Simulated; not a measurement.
# SiHf, a composed functional: a self-consistent calculation at fixed positions

Program: an electronic-structure code (development build), plane waves with its own PAW datasets. The cell is a known structure type with other elements put in, at an estimated volume. It was generated, and needn't be a real material.

## Input

Lengths are in Å, energies in eV and positions fractional. Keys for the starting density, mixing and convergence are left out.

```yaml
crystal:
  lattice:
    - [3.328375, 0.0, 0.0]
    - [-1.664188, 2.882462, 0.0]
    - [0.0, 0.0, 3.179343]
  atoms:
    - { symbol: Si, position: [0.3333, 0.6667, 0.5] }
    - { symbol: Hf, position: [0.0, 0.0, 0.0] }
kpoints:
  mp_grid: { grid: [6, 6, 6], shift: [0.0, 0.0, 0.0] }
magnetization:
  spin_polarized: false
scf:
  occupations: { method: fermi_dirac, width: 0.0357 }
  lower_state_search: "off"
hamiltonian:
  pseudopotentials: { kind: paw }
  xc: { exchange: { slater: 0.14, b88: 0.86 }, correlation: pbe }
basis:
  ecutwfc: 420
```

## Result

- Free energy: -16337.5949 eV per cell, -8168.7974 eV per atom (its zero depends on the PAW datasets)
- Energy extrapolated to zero smearing: -16337.5913 eV per cell
- Valence electrons: 30
- k-points at the start of the run: 52
- Spin: not polarised

Electrons near each atom are the smooth valence density's integral over a sphere (radii in Å: Si 1.40, Hf 1.40). The spheres may overlap, only waves up to 11 Å⁻¹ are summed, and the values aren't ionic charges.

| Atom | Electrons |
|---|---|
| Si 1 | 4.14 |
| Hf 2 | 24.63 |

Long-wave Fourier components of the smooth valence density, as its integral over the cell times exp(-iG·r), in electrons:

| h k l | d, Å | Re | Im |
|---|---|---|---|
| 0 0 1 | 3.179 | 16.7 | 0.00 |
| 0 1 0 | 2.882 | 16.5 | 0.92 |
| 1 0 0 | 2.882 | 16.5 | -0.92 |
| 1 -1 0 | 2.882 | 16.5 | 0.92 |
| 0 1 1 | 2.135 | 13.1 | -0.08 |
| 0 1 -1 | 2.135 | 13.1 | -0.08 |
| 1 0 1 | 2.135 | 13.1 | 0.08 |
| 1 0 -1 | 2.135 | 13.1 | 0.08 |
| 1 -1 1 | 2.135 | 13.1 | -0.08 |
| 1 -1 -1 | 2.135 | 13.1 | -0.08 |
| 1 1 0 | 1.664 | 9.29 | 0.00 |
| 1 -2 0 | 1.664 | 9.29 | 0.00 |
| 2 -1 0 | 1.664 | 9.29 | 0.00 |
| 0 0 2 | 1.590 | 8.45 | 0.00 |

This state isn't known to be the ground state.
